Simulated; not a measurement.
# Ga2Mn6C2, PBE: a self-consistent calculation at fixed positions

Program: an electronic-structure code (development build), plane waves with its own PAW datasets. The cell is a crystal's, with a point defect. It was generated, and needn't be a real material.

## Input

Lengths are in Å, energies in eV and positions fractional. Keys for the starting density, mixing and convergence are left out.

```yaml
crystal:
  lattice:
    - [3.945037, 0.025823, -3.965483]
    - [0.015172, 3.930107, -0.010652]
    - [3.948677, 0.00452, 3.969123]
  atoms:
    - { symbol: Ga, position: [0.992434, 0.989795, 0.006585] }
    - { symbol: Mn, position: [0.481915, 0.018294, 0.565755] }
    - { symbol: Ga, position: [0.276386, 0.484726, 0.772547] }
    - { symbol: Mn, position: [0.766906, 0.502109, 0.238494] }
    - { symbol: Mn, position: [0.012863, 0.017699, 0.505714] }
    - { symbol: Mn, position: [0.469395, 0.918792, 0.982929] }
    - { symbol: Mn, position: [0.277522, 0.503814, 0.264095] }
    - { symbol: Mn, position: [0.748, 0.527563, 0.720442] }
    - { symbol: C, position: [0.024287, 0.501104, 0.509413] }
    - { symbol: C, position: [0.549629, 0.49558, 0.035017] }
kpoints:
  mp_grid: { grid: [3, 5, 3], shift: [0.0, 0.5, 0.5] }
magnetization:
  spin_polarized: false
scf:
  occupations: { method: fermi_dirac }
  lower_state_search: "off"
hamiltonian:
  pseudopotentials: { kind: paw }
  xc: pbe
basis:
  ecutwfc: 420
```

## Result

- Free energy: -31456.2611 eV per cell, -3145.6261 eV per atom (its zero depends on the PAW datasets)
- Energy extrapolated to zero smearing: -31456.0062 eV per cell
- Valence electrons: 124
- k-points at the start of the run: 23
- Spin: not polarised

Electrons near each atom are the smooth valence density's integral over a sphere (radii in Å: Ga 1.40, Mn 1.40, C 1.06). The spheres may overlap, only waves up to 11 Å⁻¹ are summed, and the values aren't ionic charges.

| Atom | Electrons |
|---|---|
| Ga 1 | 11.98 |
| Mn 2 | 14.53 |
| Ga 3 | 12.58 |
| Mn 4 | 15.25 |
| Mn 5 | 14.91 |
| Mn 6 | 15.28 |
| Mn 7 | 14.84 |
| Mn 8 | 14.89 |
| C 9 | 4.09 |
| C 10 | 4.44 |

Long-wave Fourier components of the smooth valence density, as its integral over the cell times exp(-iG·r), in electrons:

| h k l | d, Å | Re | Im |
|---|---|---|---|
| 0 0 1 | 5.599 | -1.98 | 4.11 |
| 1 0 0 | 5.593 | -4.44 | -1.90 |
| 1 0 -1 | 3.967 | -7.46 | 6.34 |
| 1 0 1 | 3.947 | -8.51 | -6.36 |
| 0 1 0 | 3.930 | -7.26 | 5.33 |
| 1 1 0 | 3.230 | 0.61 | -9.92 |
| 0 1 1 | 3.219 | -1.51 | 15.4 |
| 0 1 -1 | 3.214 | -0.39 | 0.08 |
| 1 -1 0 | 3.202 | 4.36 | -1.00 |
| 1 1 -1 | 2.800 | 3.23 | 4.10 |
| 0 0 2 | 2.799 | 1.83 | -8.76 |
| 2 0 0 | 2.797 | 3.91 | 11.4 |
| 1 1 1 | 2.796 | 6.29 | -10.3 |
| 1 -1 -1 | 2.784 | 0.56 | 7.16 |

This state isn't known to be the ground state.
